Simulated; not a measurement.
# Lu4S7Mg2, a composed functional: a self-consistent calculation at fixed positions

Program: an electronic-structure code (development build), plane waves with its own PAW datasets. The cell is a crystal's, with a point defect. It was generated, and needn't be a real material.

## Input

Lengths are in Å, energies in eV and positions fractional. Keys for the starting density, mixing and convergence are left out.

```yaml
crystal:
  lattice:
    - [0.151062, 5.522837, 5.551297]
    - [5.789422, 0.021172, 5.681187]
    - [5.565863, 5.429168, 0.244731]
  atoms:
    - { symbol: Lu, position: [0.660462, 0.576302, 0.625246] }
    - { symbol: Lu, position: [0.124032, 0.621823, 0.612756] }
    - { symbol: Lu, position: [0.640802, 0.647684, 0.094588] }
    - { symbol: Lu, position: [0.61672, 0.090304, 0.639319] }
    - { symbol: S, position: [0.387113, 0.366085, 0.394978] }
    - { symbol: S, position: [0.423287, 0.824215, 0.865285] }
    - { symbol: S, position: [0.355287, 0.374639, 0.896034] }
    - { symbol: S, position: [0.859425, 0.397245, 0.875633] }
    - { symbol: S, position: [0.897057, 0.342887, 0.385645] }
    - { symbol: S, position: [0.357361, 0.870453, 0.370791] }
    - { symbol: S, position: [0.872488, 0.879334, 0.381451] }
    - { symbol: Mg, position: [0.998254, 0.011544, 0.990925] }
    - { symbol: Mg, position: [0.261656, 0.259794, 0.265388] }
kpoints:
  mp_grid: { grid: [3, 3, 3], shift: [0.0, 0.0, 0.5] }
magnetization:
  spin_polarized: false
scf:
  occupations: { method: fermi_dirac }
  lower_state_search: "off"
hamiltonian:
  pseudopotentials: { kind: paw }
  xc: { exchange: { rpw86: 0.27, b88: 0.73 }, correlation: vwn5 }
basis:
  ecutwfc: 420
```

## Result

- Free energy: -69822.6932 eV per cell, -5370.9764 eV per atom (its zero depends on the PAW datasets)
- Energy extrapolated to zero smearing: -69822.6767 eV per cell
- Valence electrons: 162
- k-points at the start of the run: 14
- Spin: not polarised

Electrons near each atom are the smooth valence density's integral over a sphere (radii in Å: Lu 1.40, S 1.32, Mg 1.40). The spheres may overlap, only waves up to 11 Å⁻¹ are summed, and the values aren't ionic charges.

| Atom | Electrons |
|---|---|
| Lu 1 | 22.83 |
| Lu 2 | 22.83 |
| Lu 3 | 22.83 |
| Lu 4 | 22.82 |
| S 5 | 5.52 |
| S 6 | 5.56 |
| S 7 | 5.45 |
| S 8 | 5.57 |
| S 9 | 5.46 |
| S 10 | 5.42 |
| S 11 | 5.51 |
| Mg 12 | 8.81 |
| Mg 13 | 9.23 |

Long-wave Fourier components of the smooth valence density, as its integral over the cell times exp(-iG·r), in electrons:

| h k l | d, Å | Re | Im |
|---|---|---|---|
| 1 1 1 | 6.530 | -15.9 | -30.0 |
| 0 1 0 | 6.495 | -26.7 | 19.4 |
| 1 0 0 | 6.300 | -22.4 | 23.7 |
| 0 0 1 | 6.157 | -24.5 | 23.5 |
| 0 1 1 | 5.592 | 1.22 | -3.02 |
| 1 1 0 | 5.484 | -9.40 | -4.16 |
| 1 0 1 | 5.464 | -12.0 | -2.26 |
| 1 2 1 | 4.055 | 21.6 | -17.2 |
| 1 -1 0 | 3.936 | 10.4 | -2.43 |
| 2 1 1 | 3.913 | 18.6 | 3.76 |
| 1 1 2 | 3.881 | 18.7 | 1.48 |
| 0 1 -1 | 3.829 | 12.6 | 7.17 |
| 1 0 -1 | 3.789 | 12.4 | 6.57 |
| 0 2 1 | 3.430 | 20.2 | 41.4 |

This state isn't known to be the ground state.
